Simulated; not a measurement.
# Cd2In4S8, PBEsol: a self-consistent calculation at fixed positions

Program: an electronic-structure code (development build), plane waves with its own PAW datasets. The cell is strained, with displaced atoms. It was generated, and needn't be a real material.

## Input

Lengths are in Å, energies in eV and positions fractional. Keys for the starting density, mixing and convergence are left out.

```yaml
crystal:
  lattice:
    - [-0.056034, 5.395663, 4.989682]
    - [5.044545, -0.109144, 5.042792]
    - [5.261874, 5.666103, -0.326474]
  atoms:
    - { symbol: Cd, position: [0.978462, 0.036725, 0.983019] }
    - { symbol: Cd, position: [0.259055, 0.237466, 0.263324] }
    - { symbol: In, position: [0.614778, 0.632687, 0.626165] }
    - { symbol: In, position: [0.08019, 0.590828, 0.637088] }
    - { symbol: In, position: [0.637066, 0.662909, 0.07797] }
    - { symbol: In, position: [0.625112, 0.147544, 0.599919] }
    - { symbol: S, position: [0.364415, 0.385453, 0.369196] }
    - { symbol: S, position: [0.382937, 0.834038, 0.905521] }
    - { symbol: S, position: [0.341611, 0.388446, 0.869939] }
    - { symbol: S, position: [0.824332, 0.423068, 0.872575] }
    - { symbol: S, position: [0.890661, 0.397453, 0.370636] }
    - { symbol: S, position: [0.909605, 0.838178, 0.876844] }
    - { symbol: S, position: [0.346753, 0.874802, 0.380378] }
    - { symbol: S, position: [0.880955, 0.822707, 0.393915] }
kpoints:
  mp_grid: { grid: [3, 3, 3], shift: [0.5, 0.0, 0.0] }
magnetization:
  spin_polarized: false
scf:
  occupations: { method: fermi_dirac }
  lower_state_search: "off"
hamiltonian:
  pseudopotentials: { kind: paw }
  xc: pbesol
basis:
  ecutwfc: 420
```

## Result

- Free energy: -45552.3890 eV per cell, -3253.7421 eV per atom (its zero depends on the PAW datasets)
- Energy extrapolated to zero smearing: -45552.3843 eV per cell
- Valence electrons: 140
- k-points at the start of the run: 14
- Spin: not polarised

Electrons near each atom are the smooth valence density's integral over a sphere (radii in Å: Cd 1.40, In 1.40, S 1.32). The spheres may overlap, only waves up to 11 Å⁻¹ are summed, and the values aren't ionic charges.

| Atom | Electrons |
|---|---|
| Cd 1 | 18.94 |
| Cd 2 | 19.41 |
| In 3 | 11.57 |
| In 4 | 11.68 |
| In 5 | 11.69 |
| In 6 | 11.27 |
| S 7 | 5.56 |
| S 8 | 5.41 |
| S 9 | 5.26 |
| S 10 | 5.71 |
| S 11 | 5.43 |
| S 12 | 5.54 |
| S 13 | 5.41 |
| S 14 | 5.38 |

Long-wave Fourier components of the smooth valence density, as the integral over the cell of the density times exp(-iG·r), in electrons:

| h k l | d, Å | Re | Im |
|---|---|---|---|
| 0 0 1 | 6.439 | 2.20 | 1.40 |
| 0 1 0 | 6.088 | -2.08 | -2.36 |
| 1 0 0 | 6.033 | 4.36 | 0.93 |
| 1 1 1 | 5.929 | 7.60 | 0.62 |
| 1 0 1 | 5.573 | -5.34 | 6.12 |
| 0 1 1 | 5.174 | -1.43 | -1.71 |
| 1 1 0 | 5.165 | -7.85 | -2.78 |
| 0 1 -1 | 3.926 | 31.2 | 8.35 |
| 1 1 2 | 3.845 | 30.0 | -0.16 |
| 1 0 -1 | 3.753 | 31.2 | 0.38 |
| 1 -1 0 | 3.742 | 29.2 | 0.88 |
| 2 1 1 | 3.664 | 31.3 | -0.99 |
| 1 2 1 | 3.565 | 26.8 | 2.73 |
| 1 0 2 | 3.427 | 24.1 | 34.9 |

This state isn't known to be the ground state.
